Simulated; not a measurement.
# YFe, PBEsol: a self-consistent calculation at fixed positions

Program: an electronic-structure code (development build), plane waves with its own PAW datasets. The system is an isolated atom, molecule or cluster in a periodic box.

## Input

Lengths are in Å, energies in eV and positions fractional. Keys for the starting density, mixing and convergence are left out.

```yaml
crystal:
  lattice:
    - [11.585239, 0.0, 0.0]
    - [0.0, 11.036698, 0.0]
    - [0.0, 0.0, 13.69048]
  atoms:
    - { symbol: "Y", position: [0.470105239, 0.523917661, 0.385130772], spin: 1.0 }
    - { symbol: Fe, position: [0.529894761, 0.476082339, 0.614869228], spin: 4.0 }
kpoints:
  mp_grid: { grid: [1, 1, 1], shift: [0.0, 0.0, 0.0] }
magnetization:
  spin_polarized: true
scf:
  occupations: { method: fermi_dirac }
hamiltonian:
  pseudopotentials: { kind: paw }
  xc: pbesol
basis:
  ecutwfc: 420
```

## Result

- Free energy: -8235.2402 eV per cell, -4117.6201 eV per atom (its zero depends on the PAW datasets)
- Energy extrapolated to zero smearing: -8235.1834 eV per cell
- Valence electrons: 27
- k-points at the start of the run: 1
- Spin: collinear
- Total spin moment of the cell: about 3.0 μB

Electrons near each atom are the smooth valence density's integral over a sphere (radii in Å: Y 1.40, Fe 1.40). The spheres may overlap, only waves up to 11 Å⁻¹ are summed, and the values aren't ionic charges. The spin moments are the program's own, from other spheres that don't overlap.

| Atom | Electrons | Spin moment, μB |
|---|---|---|
| Y 1 | 8.64 | -0.40 |
| Fe 2 | 14.82 | 3.44 |

Long-wave Fourier components of the smooth valence density, as its integral over the cell times exp(-iG·r), in electrons:

| h k l | d, Å | Re | Im |
|---|---|---|---|
| 0 0 1 | 13.691 | -19.6 | 3.53 |
| 1 0 0 | 11.585 | -25.3 | 1.02 |
| 0 1 0 | 11.037 | -25.4 | -0.82 |
| 1 0 1 | 8.844 | 15.4 | -4.41 |
| 1 0 -1 | 8.844 | 21.5 | 2.86 |
| 0 1 1 | 8.592 | 20.9 | -3.05 |
| 0 1 -1 | 8.592 | 16.1 | 4.30 |
| 1 1 0 | 7.991 | 24.5 | -0.21 |
| 1 -1 0 | 7.991 | 23.2 | -1.90 |
| 1 1 1 | 6.901 | -17.4 | 3.99 |
| 1 1 -1 | 6.901 | -18.5 | -3.67 |
| 1 -1 1 | 6.901 | -11.8 | 5.06 |
| 1 -1 -1 | 6.901 | -22.1 | -2.20 |
| 0 0 2 | 6.845 | 3.21 | -5.72 |

This state isn't known to be the ground state.
